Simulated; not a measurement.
# FeAlF5, HSE06: a self-consistent calculation at fixed positions

Program: an electronic-structure code (development build), plane waves with its own PAW datasets. The cell is strained, with displaced atoms. It was generated, and needn't be a real material.

## Input

Lengths are in Å, energies in eV and positions fractional. Keys for the starting density, mixing and convergence are left out.

```yaml
crystal:
  lattice:
    - [0.039474, 0.100985, 3.632152]
    - [3.739727, -3.08014, 1.769249]
    - [3.709508, 3.091225, -1.686816]
  atoms:
    - { symbol: Fe, position: [0.996633, 0.004991, 0.000923] }
    - { symbol: Al, position: [0.991482, 0.498968, 0.50447] }
    - { symbol: F, position: [0.994968, 0.740508, 0.7391] }
    - { symbol: F, position: [0.004265, 0.252527, 0.253647] }
    - { symbol: F, position: [0.518643, 0.490563, 0.507726] }
    - { symbol: F, position: [0.710612, 0.786539, 0.199845] }
    - { symbol: F, position: [0.285068, 0.209581, 0.791437] }
kpoints:
  mp_grid: { grid: [3, 2, 2], shift: [0, 0, 0] }
magnetization:
  spin_polarized: false
scf:
  occupations: { method: fermi_dirac }
hamiltonian:
  pseudopotentials: { kind: paw }
  xc: hse06
basis:
  ecutwfc: 420
```

## Result

The hybrid ran on the mesh above. Its free energy and density were then corrected to a 6×4×4 mesh, by adding the change that a PBE run showed between the two meshes.

- Free energy: -9062.7837 eV per cell, -1294.6834 eV per atom (its zero depends on the PAW datasets)
- Valence electrons: 54
- k-points at the start of the run: 8
- Spin: not polarised

Electrons near each atom are the smooth valence density's integral over a sphere (radii in Å: Fe 1.40, Al 1.40, F 0.96). The spheres may overlap, only waves up to 11 Å⁻¹ are summed, and the values aren't ionic charges.

| Atom | Electrons |
|---|---|
| Fe 1 | 15.38 |
| Al 2 | 4.46 |
| F 3 | 6.82 |
| F 4 | 6.83 |
| F 5 | 6.86 |
| F 6 | 6.77 |
| F 7 | 6.79 |

Long-wave Fourier components of the smooth valence density, as its integral over the cell times exp(-iG·r), in electrons:

| h k l | d, Å | Re | Im |
|---|---|---|---|
| 0 0 1 | 4.799 | 8.86 | 0.36 |
| 0 1 0 | 4.790 | 8.39 | -0.78 |
| 0 1 1 | 3.724 | 19.0 | -0.49 |
| 1 1 0 | 3.289 | 4.76 | -0.82 |
| 1 0 -1 | 3.233 | 5.34 | 0.01 |
| 1 0 0 | 3.218 | 15.3 | 0.96 |
| 0 1 -1 | 3.132 | 19.1 | 0.48 |
| 1 1 -1 | 3.066 | 14.1 | 0.09 |
| 1 1 1 | 2.460 | -7.01 | -0.24 |
| 1 -1 -1 | 2.411 | -6.09 | 1.69 |
| 0 0 2 | 2.400 | -2.80 | -1.48 |
| 0 2 0 | 2.395 | -3.28 | -0.69 |
| 1 2 0 | 2.387 | -6.65 | -0.92 |
| 1 0 -2 | 2.347 | -7.40 | 1.00 |

This state isn't known to be the ground state.
